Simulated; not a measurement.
# Bi2O9SrTa2, PBE: a self-consistent calculation at fixed positions

Program: an electronic-structure code (development build), plane waves with its own PAW datasets. The cell is strained, with displaced atoms. It was generated, and needn't be a real material.

## Input

Lengths are in Å, energies in eV and positions fractional. Keys for the starting density, mixing and convergence are left out.

```yaml
crystal:
  lattice:
    - [-2.13639312, 2.08560837, 12.57014575]
    - [1.82340426, -1.84570284, 12.48378761]
    - [2.13380389, 1.84311361, -12.53267422]
  atoms:
    - { symbol: Bi, position: [0.18417166, 0.22073732, 0.99990996] }
    - { symbol: Bi, position: [0.80115256, 0.81448465, 0.01796799] }
    - { symbol: O, position: [0.4998552, 0.49894045, 0.00822072] }
    - { symbol: O, position: [0.3283213, 0.33878023, 0.97473532] }
    - { symbol: O, position: [0.64676987, 0.66810744, 0.01851922] }
    - { symbol: Sr, position: [0.00588791, 0.00104667, 0.00718285] }
    - { symbol: O, position: [0.77268906, 0.2605633, 0.53197482] }
    - { symbol: O, position: [0.25709342, 0.74431623, 0.5057995] }
    - { symbol: O, position: [0.5859221, 0.06140326, 0.49562786] }
    - { symbol: O, position: [0.09841476, 0.58000556, 0.52735742] }
    - { symbol: O, position: [0.43083722, 0.91477165, 0.49227311] }
    - { symbol: O, position: [0.9366138, 0.41785524, 0.5080158] }
    - { symbol: Ta, position: [0.40106904, 0.41579215, 0.98287918] }
    - { symbol: Ta, position: [0.60152729, 0.58083583, 0.01004848] }
kpoints:
  mp_grid: { grid: [5, 5, 6], shift: [0.5, 0.5, 0.5] }
magnetization:
  spin_polarized: false
scf:
  occupations: { method: fermi_dirac }
  lower_state_search: "off"
hamiltonian:
  pseudopotentials: { kind: paw }
  xc: pbe
basis:
  ecutwfc: 420
```

## Result

- Free energy: -53315.8980 eV per cell, -3808.2784 eV per atom (its zero depends on the PAW datasets)
- Energy extrapolated to zero smearing: -53315.8891 eV per cell
- Valence electrons: 120
- k-points at the start of the run: 75
- Spin: not polarised

Electrons near each atom are the smooth valence density's integral over a sphere (radii in Å: Bi 1.40, O 0.95, Sr 1.40, Ta 1.40). The spheres may overlap, only waves up to 11 Å⁻¹ are summed, and the values aren't ionic charges.

| Atom | Electrons |
|---|---|
| Bi 1 | 12.63 |
| Bi 2 | 12.52 |
| O 3 | 5.76 |
| O 4 | 5.76 |
| O 5 | 6.11 |
| Sr 6 | 8.06 |
| O 7 | 5.68 |
| O 8 | 5.67 |
| O 9 | 5.80 |
| O 10 | 5.81 |
| O 11 | 5.80 |
| O 12 | 5.84 |
| Ta 13 | 12.51 |
| Ta 14 | 13.09 |

Long-wave Fourier components of the smooth valence density, as the integral over the cell of the density times exp(-iG·r), in electrons:

| h k l | d, Å | Re | Im |
|---|---|---|---|
| 1 1 -1 | 12.522 | 2.26 | 0.05 |
| 2 2 -2 | 6.261 | 6.20 | 0.57 |
| 3 3 -3 | 4.174 | -22.5 | 2.73 |
| 1 0 -1 | 3.923 | -13.8 | -0.45 |
| 0 1 0 | 3.893 | -13.3 | -0.11 |
| 1 0 0 | 3.892 | -10.7 | -0.86 |
| 0 1 -1 | 3.869 | -16.2 | 0.84 |
| 2 1 -2 | 3.610 | -4.32 | -1.20 |
| 2 1 -1 | 3.581 | -4.08 | 0.06 |
| 1 2 -1 | 3.541 | -2.33 | 1.54 |
| 1 2 -2 | 3.529 | -4.81 | 0.61 |
| 3 2 -3 | 3.143 | 29.2 | 0.81 |
| 4 4 -4 | 3.131 | -12.0 | 3.04 |
| 3 2 -2 | 3.120 | 28.5 | -0.89 |

This state isn't known to be the ground state.
